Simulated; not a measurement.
# TlAlF4, a composed functional: a self-consistent calculation at fixed positions

Program: an electronic-structure code (development build), plane waves with its own PAW datasets. The cell is strained, with displaced atoms. It was generated, and needn't be a real material.

## Input

Lengths are in Å, energies in eV and positions fractional. Keys for the starting density, mixing and convergence are left out.

```yaml
crystal:
  lattice:
    - [3.482988, -0.004379, 0.007065]
    - [-0.004379, 3.499347, 0.018343]
    - [0.012467, 0.032367, 6.19726]
  atoms:
    - { symbol: Tl, position: [0.004961, 0.939999, 0.941064] }
    - { symbol: Al, position: [0.54587, 0.504986, 0.52124] }
    - { symbol: F, position: [0.475004, 0.034408, 0.52198] }
    - { symbol: F, position: [0.955064, 0.513568, 0.511376] }
    - { symbol: F, position: [0.461597, 0.499825, 0.201227] }
    - { symbol: F, position: [0.448691, 0.499129, 0.772182] }
kpoints:
  mp_grid: { grid: [5, 5, 3], shift: [0.0, 0.0, 0.0] }
magnetization:
  spin_polarized: false
scf:
  occupations: { method: fermi_dirac }
  lower_state_search: "off"
hamiltonian:
  pseudopotentials: { kind: paw }
  xc: { exchange: { rpbe: 0.39, pbe: 0.61 }, correlation: lyp }
basis:
  ecutwfc: 420
```

## Result

- Free energy: -15218.8624 eV per cell, -2536.4771 eV per atom (its zero depends on the PAW datasets)
- Energy extrapolated to zero smearing: -15218.8624 eV per cell
- Valence electrons: 44
- k-points at the start of the run: 38
- Spin: not polarised

Electrons near each atom are the smooth valence density's integral over a sphere (radii in Å: Tl 1.40, Al 1.40, F 0.96). The spheres may overlap, only waves up to 11 Å⁻¹ are summed, and the values aren't ionic charges.

| Atom | Electrons |
|---|---|
| Tl 1 | 11.19 |
| Al 2 | 7.39 |
| F 3 | 6.88 |
| F 4 | 6.95 |
| F 5 | 6.70 |
| F 6 | 6.88 |

Long-wave Fourier components of the smooth valence density, as its integral over the cell times exp(-iG·r), in electrons:

| h k l | d, Å | Re | Im |
|---|---|---|---|
| 0 0 1 | 6.197 | -1.96 | 5.73 |
| 0 1 0 | 3.499 | -5.23 | 2.09 |
| 1 0 0 | 3.483 | -4.23 | -2.51 |
| 0 0 2 | 3.099 | 6.63 | 0.64 |
| 0 1 1 | 3.061 | 3.51 | 5.59 |
| 1 0 1 | 3.042 | 5.22 | 0.36 |
| 0 1 -1 | 3.033 | 5.01 | 0.63 |
| 1 0 -1 | 3.031 | 4.15 | -3.71 |
| 1 -1 0 | 2.472 | 5.43 | -3.15 |
| 1 1 0 | 2.465 | 4.93 | 3.82 |
| 0 1 2 | 2.332 | 10.0 | 4.86 |
| 1 0 2 | 2.320 | 11.5 | 8.37 |
| 1 0 -2 | 2.310 | 11.7 | -2.49 |
| 0 1 -2 | 2.308 | 12.8 | -3.25 |

This state isn't known to be the ground state.
